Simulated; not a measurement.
# KCrF6Cs2, PBE: a self-consistent calculation at fixed positions

Program: an electronic-structure code (development build), plane waves with its own PAW datasets. The cell is strained, with displaced atoms. It was generated, and needn't be a real material.

## Input

Lengths are in Å, energies in eV and positions fractional. Keys for the starting density, mixing and convergence are left out.

```yaml
crystal:
  lattice:
    - [0.076801, 4.54771, 4.408062]
    - [4.525555, 0.07236, 4.412504]
    - [4.537811, 4.564407, 0.060103]
  atoms:
    - { symbol: K, position: [0.504842, 0.511241, 0.475747] }
    - { symbol: Cr, position: [0.979617, 0.035511, 0.021061] }
    - { symbol: F, position: [0.786974, 0.239657, 0.202835] }
    - { symbol: F, position: [0.221659, 0.778568, 0.242213] }
    - { symbol: F, position: [0.227931, 0.744722, 0.795236] }
    - { symbol: F, position: [0.741441, 0.233974, 0.795688] }
    - { symbol: F, position: [0.247021, 0.218145, 0.77718] }
    - { symbol: F, position: [0.801715, 0.723771, 0.192357] }
    - { symbol: Cs, position: [0.254927, 0.227701, 0.268059] }
    - { symbol: Cs, position: [0.750249, 0.708893, 0.774816] }
kpoints:
  mp_grid: { grid: [4, 4, 4], shift: [0.0, 0.5, 0.0] }
magnetization:
  spin_polarized: false
scf:
  occupations: { method: fermi_dirac }
  lower_state_search: "off"
hamiltonian:
  pseudopotentials: { kind: paw }
  xc: pbe
basis:
  ecutwfc: 420
```

## Result

- Free energy: -21114.6853 eV per cell, -2111.4685 eV per atom (its zero depends on the PAW datasets)
- Energy extrapolated to zero smearing: -21114.4836 eV per cell
- Valence electrons: 83
- k-points at the start of the run: 32
- Spin: not polarised

Electrons near each atom are the smooth valence density's integral over a sphere (radii in Å: K 1.40, Cr 1.40, F 0.96, Cs 1.40). The spheres may overlap, only waves up to 11 Å⁻¹ are summed, and the values aren't ionic charges.

| Atom | Electrons |
|---|---|
| K 1 | 8.04 |
| Cr 2 | 13.68 |
| F 3 | 6.77 |
| F 4 | 6.68 |
| F 5 | 6.66 |
| F 6 | 6.67 |
| F 7 | 6.68 |
| F 8 | 6.68 |
| Cs 9 | 6.71 |
| Cs 10 | 6.72 |

Long-wave Fourier components of the smooth valence density, as its integral over the cell times exp(-iG·r), in electrons:

| h k l | d, Å | Re | Im |
|---|---|---|---|
| 1 1 1 | 5.234 | 6.66 | -2.94 |
| 0 0 1 | 5.140 | 14.2 | -2.42 |
| 0 1 0 | 5.124 | 5.84 | -2.04 |
| 1 0 0 | 5.116 | 9.74 | 1.24 |
| 1 0 1 | 4.519 | 20.2 | 1.16 |
| 0 1 1 | 4.492 | 19.0 | -3.28 |
| 1 1 0 | 4.380 | 20.1 | -2.96 |
| 1 1 2 | 3.218 | 10.2 | 1.15 |
| 2 1 1 | 3.164 | 10.2 | -1.58 |
| 1 2 1 | 3.159 | 9.55 | -7.66 |
| 1 -1 0 | 3.155 | 9.25 | -2.29 |
| 0 1 -1 | 3.126 | 9.99 | -1.22 |
| 1 0 -1 | 3.114 | 11.7 | 7.88 |
| 2 1 2 | 2.744 | 0.85 | -2.79 |

This state isn't known to be the ground state.
